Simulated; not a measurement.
# Cr2Ce2S4O2, r2SCAN: a self-consistent calculation at fixed positions

Program: an electronic-structure code (development build), plane waves with its own PAW datasets. The cell is a slab in vacuum. It was generated, and needn't be a real material.

## Input

Lengths are in Å, energies in eV and positions fractional. Keys for the starting density, mixing and convergence are left out.

```yaml
crystal:
  lattice:
    - [3.778877, 0.0, 0.0]
    - [1.947532, -5.731962, 0.0]
    - [0.0, 0.0, 18.24571]
  atoms:
    - { symbol: Cr, position: [0.517767, 0.978389, 0.231286] }
    - { symbol: Cr, position: [0.989436, 0.006304, 0.012114] }
    - { symbol: Ce, position: [0.233132, 0.479099, 0.359207] }
    - { symbol: Ce, position: [0.675453, 0.570369, 0.105165] }
    - { symbol: S, position: [0.535356, 0.943167, 0.370786] }
    - { symbol: S, position: [0.455129, 0.093119, 0.10064] }
    - { symbol: O, position: [0.869212, 0.348526, 0.430407] }
    - { symbol: O, position: [0.192234, 0.66524, 0.037094] }
    - { symbol: S, position: [0.861634, 0.279011, 0.244922] }
    - { symbol: S, position: [0.118683, 0.739884, 0.223743] }
kpoints:
  mp_grid: { grid: [5, 3, 1], shift: [0.5, 0.5, 0.0] }
magnetization:
  spin_polarized: false
scf:
  occupations: { method: fermi_dirac }
  lower_state_search: standard
hamiltonian:
  pseudopotentials: { kind: paw }
  xc: r2scan
total_charge: 2
basis:
  ecutwfc: 500
```

## Result

- Free energy: -24710.7711 eV per cell, -2471.0771 eV per atom (its zero depends on the PAW datasets)
- Energy extrapolated to zero smearing: -24710.5003 eV per cell
- Valence electrons: 86
- k-points at the start of the run: 8
- Spin: not polarised

Electrons near each atom are the smooth valence density's integral over a sphere (radii in Å: Cr 1.40, Ce 1.40, S 1.32, O 0.95). The spheres may overlap, only waves up to 11 Å⁻¹ are summed, and the values aren't ionic charges.

| Atom | Electrons |
|---|---|
| Cr 1 | 13.23 |
| Cr 2 | 12.78 |
| Ce 3 | 9.10 |
| Ce 4 | 9.22 |
| S 5 | 4.92 |
| S 6 | 5.28 |
| O 7 | 5.36 |
| O 8 | 5.64 |
| S 9 | 5.25 |
| S 10 | 5.41 |

Long-wave Fourier components of the smooth valence density, as its integral over the cell times exp(-iG·r), in electrons:

| h k l | d, Å | Re | Im |
|---|---|---|---|
| 0 0 1 | 18.246 | 19.1 | -53.5 |
| 0 0 2 | 9.123 | -0.30 | -5.61 |
| 0 0 3 | 6.082 | 14.0 | -11.3 |
| 0 1 0 | 5.732 | 8.79 | 3.16 |
| 0 1 1 | 5.468 | 14.4 | 5.61 |
| 0 1 -1 | 5.468 | 10.9 | 13.7 |
| 0 1 2 | 4.854 | 4.86 | -6.01 |
| 0 1 -2 | 4.854 | -10.0 | 5.65 |
| 0 0 4 | 4.561 | 9.56 | -4.24 |
| 0 1 3 | 4.171 | 2.71 | 16.3 |
| 0 1 -3 | 4.171 | 5.22 | -12.6 |
| 0 0 5 | 3.649 | 17.4 | -17.5 |
| 1 1 0 | 3.600 | 0.54 | -0.56 |
| 1 0 0 | 3.578 | 1.27 | 0.29 |

This state isn't known to be the ground state.
